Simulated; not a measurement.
# Y2Ge2Al2, BLYP: a self-consistent calculation at fixed positions

Program: an electronic-structure code (development build), plane waves with its own PAW datasets. The cell is strained, with displaced atoms. It was generated, and needn't be a real material.

## Input

Lengths are in Å, energies in eV and positions fractional. Keys for the starting density, mixing and convergence are left out.

```yaml
crystal:
  lattice:
    - [4.089905, -0.066362, -0.0827]
    - [2.130477, -5.369272, -0.014423]
    - [0.117701, 0.029737, -5.846136]
  atoms:
    - { symbol: "Y", position: [0.272712, 0.397235, 0.779279] }
    - { symbol: "Y", position: [0.691177, 0.618883, 0.247962] }
    - { symbol: Ge, position: [0.574441, 0.81094, 0.747601] }
    - { symbol: Ge, position: [0.367139, 0.192912, 0.261256] }
    - { symbol: Al, position: [0.987357, 0.013855, 0.009447] }
    - { symbol: Al, position: [0.038047, 0.972037, 0.499613] }
kpoints:
  mp_grid: { grid: [5, 4, 3], shift: [0.0, 0.5, 0.0] }
magnetization:
  spin_polarized: false
scf:
  occupations: { method: fermi_dirac }
hamiltonian:
  pseudopotentials: { kind: paw }
  xc: blyp
basis:
  ecutwfc: 420
```

## Result

- Free energy: -17417.0363 eV per cell, -2902.8394 eV per atom (its zero depends on the PAW datasets)
- Energy extrapolated to zero smearing: -17417.0027 eV per cell
- Valence electrons: 56
- k-points at the start of the run: 30
- Spin: not polarised

Electrons near each atom are the smooth valence density's integral over a sphere (radii in Å: Y 1.40, Ge 1.40, Al 1.40). The spheres may overlap, only waves up to 11 Å⁻¹ are summed, and the values aren't ionic charges.

| Atom | Electrons |
|---|---|
| Y 1 | 8.90 |
| Y 2 | 8.92 |
| Ge 3 | 13.15 |
| Ge 4 | 13.15 |
| Al 5 | 2.11 |
| Al 6 | 2.14 |

Long-wave Fourier components of the smooth valence density, as its integral over the cell times exp(-iG·r), in electrons:

| h k l | d, Å | Re | Im |
|---|---|---|---|
| 0 0 1 | 5.842 | 0.64 | -0.26 |
| 0 1 0 | 5.334 | -0.30 | 0.72 |
| 0 1 -1 | 3.961 | 10.6 | -0.28 |
| 0 1 1 | 3.917 | -13.4 | -0.61 |
| 1 1 0 | 3.858 | -22.1 | -3.69 |
| 1 0 0 | 3.775 | -18.3 | -3.75 |
| 1 1 1 | 3.271 | 0.50 | 1.88 |
| 1 0 1 | 3.232 | -0.86 | -1.31 |
| 1 1 -1 | 3.170 | -0.16 | -0.45 |
| 1 0 -1 | 3.112 | 2.01 | 0.81 |
| 0 0 2 | 2.921 | -28.0 | 2.73 |
| 1 2 0 | 2.727 | 12.3 | 0.63 |
| 0 2 0 | 2.667 | -11.4 | 0.22 |
| 1 -1 0 | 2.640 | 12.5 | 2.09 |

This state isn't known to be the ground state.
